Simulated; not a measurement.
# Mo, a composed functional: a self-consistent calculation at fixed positions

Program: an electronic-structure code (development build), plane waves with its own PAW datasets. The cell matches entry 4001313 of the Crystallography Open Database, at 1.044 times its volume per atom.

## Input

Lengths are in Å, energies in eV and positions fractional. Keys for the starting density, mixing and convergence are left out.

```yaml
crystal:
  lattice:
    - [-1.59595401, 1.59595401, 1.59595401]
    - [1.59595401, -1.59595401, 1.59595401]
    - [1.59595401, 1.59595401, -1.59595401]
  atoms:
    - { symbol: Mo, position: [0.0, 0.0, 0.0], spin: 1.4 }
  symmetry: { detect: false, time_reversal: true }
kpoints:
  mp_grid: { grid: [5, 5, 5], shift: [0, 0, 0] }
magnetization:
  spin_polarized: true
scf:
  occupations: { method: fermi_dirac }
hamiltonian:
  pseudopotentials: { kind: paw }
  xc: { exchange: pbesol, correlation: pbesol, exx: { coeff: 0.324 } }
basis:
  ecutwfc: 420
```

## Result

The hybrid ran on the mesh above. Its free energy and density were then corrected to a 8×8×8 mesh, by adding the change that a PBEsol run showed between the two meshes.

- Free energy: -4920.8267 eV per cell, -4920.8267 eV per atom (its zero depends on the PAW datasets)
- Valence electrons: 14
- k-points at the start of the run: 63
- Spin: collinear
- Total spin moment of the cell: about 0.2 μB

Electrons near each atom are the smooth valence density's integral over a sphere (radii in Å: Mo 1.40). The spheres may overlap, only waves up to 11 Å⁻¹ are summed, and the values aren't ionic charges. The spin moments are the program's own, from other spheres that don't overlap.

| Atom | Electrons | Spin moment, μB |
|---|---|---|
| Mo 1 | 12.72 | 0.14 |

Long-wave Fourier components of the smooth valence density, as its integral over the cell times exp(-iG·r), in electrons:

| h k l | d, Å | Re | Im |
|---|---|---|---|
| 0 0 1 | 2.257 | 5.24 | 0.00 |
| 0 1 0 | 2.257 | 5.24 | 0.00 |
| 0 1 -1 | 2.257 | 5.24 | 0.00 |
| 1 0 0 | 2.257 | 5.24 | 0.00 |
| 1 0 -1 | 2.257 | 5.24 | 0.00 |
| 1 -1 0 | 2.257 | 5.24 | 0.00 |
| 1 1 -1 | 1.596 | 2.56 | 0.00 |
| 1 -1 1 | 1.596 | 2.56 | 0.00 |
| 1 -1 -1 | 1.596 | 2.56 | 0.00 |
| 0 1 1 | 1.303 | 1.38 | 0.00 |
| 0 1 -2 | 1.303 | 1.38 | 0.00 |
| 0 2 -1 | 1.303 | 1.38 | 0.00 |
| 1 0 1 | 1.303 | 1.38 | 0.00 |
| 1 0 -2 | 1.303 | 1.38 | 0.00 |

This state isn't known to be the ground state.
